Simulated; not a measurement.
# RbF3V, a composed functional: a self-consistent calculation at fixed positions

Program: an electronic-structure code (development build), plane waves with its own PAW datasets. The cell is strained, with displaced atoms. It was generated, and needn't be a real material.

## Input

Lengths are in Å, energies in eV and positions fractional. Keys for the starting density, mixing and convergence are left out.

```yaml
crystal:
  lattice:
    - [4.145935, -0.063784, 0.055515]
    - [-0.063784, 4.121345, -0.086568]
    - [0.055515, -0.086568, 4.243997]
  atoms:
    - { symbol: Rb, position: [0.039589, 0.003632, 0.018497] }
    - { symbol: F, position: [0.532598, 0.536668, 0.996842] }
    - { symbol: F, position: [0.989203, 0.471563, 0.531843] }
    - { symbol: F, position: [0.496757, 0.067407, 0.502132] }
    - { symbol: V, position: [0.485909, 0.496023, 0.484075], spin: 2.0 }
kpoints:
  mp_grid: { grid: [4, 5, 4], shift: [0, 0, 0] }
magnetization:
  spin_polarized: true
scf:
  occupations: { method: fermi_dirac }
hamiltonian:
  pseudopotentials: { kind: paw }
  xc:
    exchange: pbe
    correlation: pbe
    exx: { coeff: 0.238, omega: 0.261 }
basis:
  ecutwfc: 420
```

## Result

- Free energy: -8611.0712 eV per cell, -1722.2142 eV per atom (its zero depends on the PAW datasets)
- Energy extrapolated to zero smearing: -8611.0712 eV per cell
- Valence electrons: 43
- k-points at the start of the run: 42
- Spin: collinear
- Total spin moment of the cell: about 3.0 μB

Electrons near each atom are the smooth valence density's integral over a sphere (radii in Å: Rb 1.40, F 0.96, V 1.40). The spheres may overlap, only waves up to 11 Å⁻¹ are summed, and the values aren't ionic charges. The spin moments are the program's own, from other spheres that don't overlap.

| Atom | Electrons | Spin moment, μB |
|---|---|---|
| Rb 1 | 7.49 | 0.01 |
| F 2 | 6.76 | 0.02 |
| F 3 | 6.78 | 0.02 |
| F 4 | 6.84 | 0.04 |
| V 5 | 12.62 | 1.96 |

Long-wave Fourier components of the smooth valence density, as its integral over the cell times exp(-iG·r), in electrons:

| h k l | d, Å | Re | Im |
|---|---|---|---|
| 0 0 1 | 4.240 | -10.4 | -0.22 |
| 1 0 0 | 4.143 | -10.5 | -0.73 |
| 0 1 0 | 4.117 | -10.8 | -2.65 |
| 0 1 -1 | 3.016 | 7.28 | 5.43 |
| 1 0 1 | 3.002 | 6.73 | 1.90 |
| 1 -1 0 | 2.966 | 7.38 | -2.01 |
| 1 0 -1 | 2.926 | 7.12 | -0.68 |
| 0 1 1 | 2.895 | 7.25 | 3.83 |
| 1 1 0 | 2.878 | 6.58 | -1.61 |
| 1 -1 1 | 2.486 | 9.78 | -1.48 |
| 1 1 -1 | 2.393 | 8.78 | -2.41 |
| 1 -1 -1 | 2.377 | 9.54 | 2.52 |
| 1 1 1 | 2.369 | 9.17 | -6.20 |
| 0 0 2 | 2.120 | 20.7 | -0.85 |

This state isn't known to be the ground state.
